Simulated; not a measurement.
# Sb2Te4Sn, PBE: a self-consistent calculation at fixed positions

Program: an electronic-structure code (development build), plane waves with its own PAW datasets. The cell is a slab in vacuum. It was generated, and needn't be a real material.

## Input

Lengths are in Å, energies in eV and positions fractional. Keys for the starting density, mixing and convergence are left out.

```yaml
crystal:
  lattice:
    - [4.304345, 0.0, 0.0]
    - [2.185398, -3.702684, 0.0]
    - [0.0, 0.0, 27.17582719]
  atoms:
    - { symbol: Sb, position: [0.575768, 0.641898, 0.28652914] }
    - { symbol: Sb, position: [0.597815, 0.622713, 0.48534126] }
    - { symbol: Te, position: [0.952686, 0.932786, 0.36489195] }
    - { symbol: Te, position: [0.216967, 0.340205, 0.42583954] }
    - { symbol: Sn, position: [0.160512, 0.424948, 0.63719494] }
    - { symbol: Te, position: [0.920068, 0.072343, 0.56860461] }
    - { symbol: Te, position: [0.49135, 0.79365, 0.71347087] }
kpoints:
  mp_grid: { grid: [5, 5, 1], shift: [0.0, 0.5, 0.0] }
magnetization:
  spin_polarized: false
scf:
  occupations: { method: fermi_dirac }
hamiltonian:
  pseudopotentials: { kind: paw }
  xc: pbe
basis:
  ecutwfc: 420
efield:
  axis: 3
  dipole_correction: true
```

## Result

- Free energy: -46911.4097 eV per cell, -6701.6300 eV per atom (its zero depends on the PAW datasets)
- Energy extrapolated to zero smearing: -46911.3387 eV per cell
- Valence electrons: 108
- k-points at the start of the run: 13
- Spin: not polarised

Electrons near each atom are the smooth valence density's integral over a sphere (radii in Å: Sb 1.40, Te 1.40, Sn 1.40). The spheres may overlap, only waves up to 11 Å⁻¹ are summed, and the values aren't ionic charges.

| Atom | Electrons |
|---|---|
| Sb 1 | 12.82 |
| Sb 2 | 13.00 |
| Te 3 | 14.03 |
| Te 4 | 14.17 |
| Sn 5 | 12.04 |
| Te 6 | 14.05 |
| Te 7 | 13.93 |

Long-wave Fourier components of the smooth valence density, as its integral over the cell times exp(-iG·r), in electrons:

| h k l | d, Å | Re | Im |
|---|---|---|---|
| 0 0 1 | 27.176 | -69.9 | -2.25 |
| 0 0 2 | 13.588 | 2.61 | 4.87 |
| 0 0 3 | 9.059 | 21.7 | -6.36 |
| 0 0 4 | 6.794 | -2.64 | 5.13 |
| 0 0 5 | 5.435 | -7.69 | -2.31 |
| 0 0 6 | 4.529 | -7.43 | 0.92 |
| 0 0 7 | 3.882 | 15.8 | -2.15 |
| 1 1 0 | 3.736 | 2.37 | -14.5 |
| 1 0 0 | 3.707 | -1.14 | -0.22 |
| 0 1 0 | 3.703 | -5.21 | 11.8 |
| 1 1 1 | 3.701 | 0.22 | -4.72 |
| 1 1 -1 | 3.701 | -5.71 | 10.6 |
| 1 0 1 | 3.673 | -0.81 | -0.98 |
| 1 0 -1 | 3.673 | -15.1 | 3.03 |

This state isn't known to be the ground state.
